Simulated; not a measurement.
# Ti2S4Tm2, PBE +U: a self-consistent calculation at fixed positions

Program: an electronic-structure code (development build), plane waves with its own PAW datasets. The cell is a known structure type with other elements put in, at an estimated volume. It was generated, and needn't be a real material.

## Input

Lengths are in Å, energies in eV and positions fractional. Keys for the starting density, mixing and convergence are left out.

```yaml
crystal:
  lattice:
    - [1.84499252, 3.19561879, 6.6011156]
    - [-1.84499252, 3.19561879, 0.0]
    - [1.84499252, 3.19561879, -6.6011156]
  atoms:
    - { symbol: Ti, position: [0.0, 0.0, 0.0], spin: 1.0 }
    - { symbol: Ti, position: [0.5, 0.0, 0.5], spin: -1.0 }
    - { symbol: S, position: [0.285665, 0.33334, 0.047665] }
    - { symbol: S, position: [0.785665, 0.33334, 0.547665] }
    - { symbol: S, position: [0.214335, 0.66666, 0.452335] }
    - { symbol: S, position: [0.714335, 0.66666, 0.952335] }
    - { symbol: Tm, position: [0.25, 0.0, 0.75], spin: 2.0 }
    - { symbol: Tm, position: [0.75, 0.0, 0.25], spin: -2.0 }
kpoints:
  mp_grid: { grid: [3, 6, 3], shift: [0.5, 0.0, 0.5] }
magnetization:
  spin_polarized: true
scf:
  occupations: { method: gaussian, width: 0.0374 }
hamiltonian:
  pseudopotentials: { kind: paw }
  xc: pbe
  hubbard:
    projectors: all-electron-ortho-atomic
    sites:
      - { species: Ti, l: d, u_eff: 2.93 }
      - { species: Tm, l: f, u_eff: 6.54 }
      - { species: S, l: p, u_eff: 0.0 }
    v: [{ species: [Ti, S], l: [d, p], v: 0.54, r_cut: 3.176 }]
total_charge: 1
basis:
  ecutwfc: 420
```

## Result

- Free energy: -34450.3026 eV per cell, -4306.2878 eV per atom (its zero depends on the PAW datasets)
- Energy extrapolated to zero smearing: -34450.3026 eV per cell
- Valence electrons: 93
- k-points at the start of the run: 28
- Spin: collinear
- Total spin moment of the cell: about -1.0 μB

Electrons near each atom are the smooth valence density's integral over a sphere (radii in Å: Ti 1.40, S 1.32, Tm 1.40). The spheres may overlap, only waves up to 11 Å⁻¹ are summed, and the values aren't ionic charges. The spin moments are the program's own, from other spheres that don't overlap.

| Atom | Electrons | Spin moment, μB |
|---|---|---|
| Ti 1 | 10.49 | 0.80 |
| Ti 2 | 10.65 | -1.43 |
| S 3 | 5.42 | -0.02 |
| S 4 | 5.43 | 0.00 |
| S 5 | 5.43 | 0.00 |
| S 6 | 5.42 | -0.02 |
| Tm 7 | 21.06 | 1.00 |
| Tm 8 | 21.06 | -1.04 |

Long-wave Fourier components of the smooth valence density, as its integral over the cell times exp(-iG·r), in electrons:

| h k l | d, Å | Re | Im |
|---|---|---|---|
| 1 0 -1 | 6.601 | -19.1 | 0.00 |
| 0 0 1 | 5.753 | -0.12 | 0.00 |
| 1 0 0 | 5.753 | -0.08 | 0.00 |
| 1 0 -2 | 3.625 | -0.12 | 0.00 |
| 2 0 -1 | 3.625 | -0.20 | 0.00 |
| 0 1 1 | 3.554 | -0.09 | 0.00 |
| 1 1 0 | 3.554 | -0.09 | 0.00 |
| 2 0 -2 | 3.301 | 36.4 | 0.00 |
| 1 0 1 | 3.196 | 42.3 | 0.00 |
| 0 1 0 | 3.196 | 42.3 | 0.00 |
| 1 1 1 | 3.196 | 42.3 | 0.00 |
| 0 0 2 | 2.876 | -8.93 | 0.00 |
| 2 0 0 | 2.876 | -25.9 | 0.00 |
| 1 1 -1 | 2.876 | -26.0 | 0.00 |

This state isn't known to be the ground state. An open f shell has many self-consistent states, and a run often ends in a higher one.
